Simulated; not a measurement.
# WB, r2SCAN: a self-consistent calculation at fixed positions

Program: an electronic-structure code (development build), plane waves with its own PAW datasets. The cell is a known structure type with other elements put in, at an estimated volume. It was generated, and needn't be a real material.

## Input

Lengths are in Å, energies in eV and positions fractional. Keys for the starting density, mixing and convergence are left out.

```yaml
crystal:
  lattice:
    - [2.90405739, 0.0, 0.0]
    - [-1.45202819, 2.5149918, 0.0]
    - [0.0, 0.0, 2.83300664]
  atoms:
    - { symbol: W, position: [0.0, 0.0, 0.0] }
    - { symbol: B, position: [0.66667, 0.33333, 0.5] }
kpoints:
  mp_grid: { grid: [7, 7, 6], shift: [0.0, 0.0, 0.0] }
magnetization:
  spin_polarized: false
scf:
  occupations: { method: tetrahedron }
  lower_state_search: "off"
hamiltonian:
  pseudopotentials: { kind: paw }
  xc: r2scan
basis:
  ecutwfc: 500
```

## Result

- Free energy: -10553.3753 eV per cell, -5276.6877 eV per atom (its zero depends on the PAW datasets)
- Valence electrons: 17
- k-points at the start of the run: 32
- Spin: not polarised

Electrons near each atom are the smooth valence density's integral over a sphere (radii in Å: W 1.40, B 1.15). The spheres may overlap, only waves up to 11 Å⁻¹ are summed, and the values aren't ionic charges.

| Atom | Electrons |
|---|---|
| W 1 | 13.15 |
| B 2 | 3.49 |

Long-wave Fourier components of the smooth valence density, as its integral over the cell times exp(-iG·r), in electrons:

| h k l | d, Å | Re | Im |
|---|---|---|---|
| 0 0 1 | 2.833 | 5.49 | 0.00 |
| 0 1 0 | 2.515 | 5.36 | -0.92 |
| 1 0 0 | 2.515 | 5.36 | 0.92 |
| 1 -1 0 | 2.515 | 5.36 | -0.92 |
| 0 1 1 | 1.881 | 3.59 | 0.33 |
| 0 1 -1 | 1.881 | 3.59 | 0.33 |
| 1 0 1 | 1.881 | 3.59 | -0.33 |
| 1 0 -1 | 1.881 | 3.59 | -0.33 |
| 1 -1 1 | 1.881 | 3.59 | 0.33 |
| 1 -1 -1 | 1.881 | 3.59 | 0.33 |
| 1 1 0 | 1.452 | 1.70 | 0.00 |
| 1 -2 0 | 1.452 | 1.70 | 0.00 |
| 2 -1 0 | 1.452 | 1.70 | 0.00 |
| 0 0 2 | 1.417 | 1.45 | 0.00 |

This state isn't known to be the ground state.
